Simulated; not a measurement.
# InYbAg2, r2SCAN: a self-consistent calculation at fixed positions

Program: an electronic-structure code (development build), plane waves with its own PAW datasets. The cell is a known structure type with other elements put in, at an estimated volume. It was generated, and needn't be a real material.

## Input

Lengths are in Å, energies in eV and positions fractional. Keys for the starting density, mixing and convergence are left out.

```yaml
crystal:
  lattice:
    - [0.0, 3.386526, 3.386526]
    - [3.386526, 0.0, 3.386526]
    - [3.386526, 3.386526, 0.0]
  atoms:
    - { symbol: In, position: [0.0, 0.0, 0.0] }
    - { symbol: Yb, position: [0.5, 0.5, 0.5] }
    - { symbol: Ag, position: [0.25, 0.25, 0.25] }
    - { symbol: Ag, position: [0.75, 0.75, 0.75] }
kpoints:
  mp_grid: { grid: [5, 5, 5], shift: [0.0, 0.0, 0.0] }
magnetization:
  spin_polarized: false
scf:
  occupations: { method: cold, width: 0.0505 }
  lower_state_search: standard
hamiltonian:
  pseudopotentials: { kind: paw }
  xc: r2scan
basis:
  ecutwfc: 500
```

## Result

- Free energy: -34626.7606 eV per cell, -8656.6902 eV per atom (its zero depends on the PAW datasets)
- Energy extrapolated to zero smearing: -34626.7610 eV per cell
- Valence electrons: 75
- k-points at the start of the run: 10
- Spin: not polarised

Electrons near each atom are the smooth valence density's integral over a sphere (radii in Å: In 1.40, Yb 1.40, Ag 1.40). The spheres may overlap, only waves up to 11 Å⁻¹ are summed, and the values aren't ionic charges.

| Atom | Electrons |
|---|---|
| In 1 | 11.57 |
| Yb 2 | 22.16 |
| Ag 3 | 18.21 |
| Ag 4 | 18.21 |

Long-wave Fourier components of the smooth valence density, as its integral over the cell times exp(-iG·r), in electrons:

| h k l | d, Å | Re | Im |
|---|---|---|---|
| 0 1 0 | 3.910 | -9.54 | 0.00 |
| 1 0 0 | 3.910 | -9.54 | 0.00 |
| 0 0 1 | 3.910 | -9.54 | 0.00 |
| 1 1 1 | 3.910 | -9.54 | 0.00 |
| 0 1 1 | 3.386 | -1.47 | 0.00 |
| 1 0 1 | 3.386 | -1.47 | 0.00 |
| 1 1 0 | 3.386 | -1.47 | 0.00 |
| 1 -1 0 | 2.395 | 40.7 | 0.00 |
| 0 1 -1 | 2.395 | 40.7 | 0.00 |
| 1 0 -1 | 2.395 | 40.7 | 0.00 |
| 1 2 1 | 2.395 | 40.7 | 0.00 |
| 2 1 1 | 2.395 | 40.7 | 0.00 |
| 1 1 2 | 2.395 | 40.7 | 0.00 |
| 0 2 1 | 2.042 | -7.34 | 0.00 |

This state isn't known to be the ground state.
